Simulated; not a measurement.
# Pb2Ti2O6, r2SCAN +U: a self-consistent calculation at fixed positions

Program: an electronic-structure code (development build), plane waves with its own PAW datasets. The cell matches entry 1011028 of the Crystallography Open Database, at 0.962 times its volume per atom.

## Input

Lengths are in Å, energies in eV and positions fractional. Keys for the starting density, mixing and convergence are left out.

```yaml
crystal:
  lattice:
    - [3.94866267, 0.0, 0.0]
    - [0.0, 4.15695462, 0.0]
    - [0.0, 0.0, 7.65053392]
  atoms:
    - { symbol: Pb, position: [0.0, 0.0, 0.0] }
    - { symbol: Pb, position: [0.0, 0.0, 0.5] }
    - { symbol: Ti, position: [0.5, 0.5, 0.25] }
    - { symbol: Ti, position: [0.5, 0.5, 0.75] }
    - { symbol: O, position: [0.5, 0.5, 0.0] }
    - { symbol: O, position: [0.5, 0.5, 0.5] }
    - { symbol: O, position: [0.5, 0.0, 0.25] }
    - { symbol: O, position: [0.5, 0.0, 0.75] }
    - { symbol: O, position: [0.0, 0.5, 0.25] }
    - { symbol: O, position: [0.0, 0.5, 0.75] }
kpoints:
  mp_grid: { grid: [5, 4, 3], shift: [0.5, 0.5, 0.5] }
magnetization:
  spin_polarized: false
scf:
  occupations: { method: fermi_dirac }
hamiltonian:
  pseudopotentials: { kind: paw }
  xc: r2scan
  hubbard:
    projectors: all-electron-ortho-atomic
    sites: [{ species: Ti, l: d, u_eff: 4.76 }]
basis:
  ecutwfc: 500
```

## Result

- Free energy: -32263.4763 eV per cell, -3226.3476 eV per atom (its zero depends on the PAW datasets)
- Energy extrapolated to zero smearing: -32263.4763 eV per cell
- Valence electrons: 88
- k-points at the start of the run: 12
- Spin: not polarised

Electrons near each atom are the smooth valence density's integral over a sphere (radii in Å: Pb 1.40, Ti 1.40, O 0.95). The spheres may overlap, only waves up to 11 Å⁻¹ are summed, and the values aren't ionic charges.

| Atom | Electrons |
|---|---|
| Pb 1 | 11.76 |
| Pb 2 | 11.76 |
| Ti 3 | 11.64 |
| Ti 4 | 11.64 |
| O 5 | 5.79 |
| O 6 | 5.79 |
| O 7 | 5.69 |
| O 8 | 5.69 |
| O 9 | 5.75 |
| O 10 | 5.75 |

Eigenvalues of the Hubbard occupation matrices (for one spin):

- Ti 3 3d: 0.13 0.14 0.16 0.27 0.30
- Ti 4 3d: 0.13 0.14 0.16 0.27 0.30

Long-wave Fourier components of the smooth valence density, as the integral over the cell of the density times exp(-iG·r), in electrons:

| h k l | d, Å | Re | Im |
|---|---|---|---|
| 0 1 0 | 4.157 | -8.56 | 0.00 |
| 1 0 0 | 3.949 | -8.53 | 0.00 |
| 0 0 2 | 3.825 | -8.50 | 0.00 |
| 1 1 0 | 2.863 | 18.9 | 0.00 |
| 1 -1 0 | 2.863 | 18.9 | 0.00 |
| 0 1 2 | 2.815 | 18.6 | 0.00 |
| 0 1 -2 | 2.815 | 18.6 | 0.00 |
| 1 0 2 | 2.748 | 18.1 | 0.00 |
| 1 0 -2 | 2.748 | 18.1 | 0.00 |
| 1 1 2 | 2.292 | 21.4 | 0.00 |
| 1 1 -2 | 2.292 | 21.4 | 0.00 |
| 1 -1 2 | 2.292 | 21.4 | 0.00 |
| 1 -1 -2 | 2.292 | 21.4 | 0.00 |
| 0 2 0 | 2.079 | 38.6 | 0.00 |

This state isn't known to be the ground state.
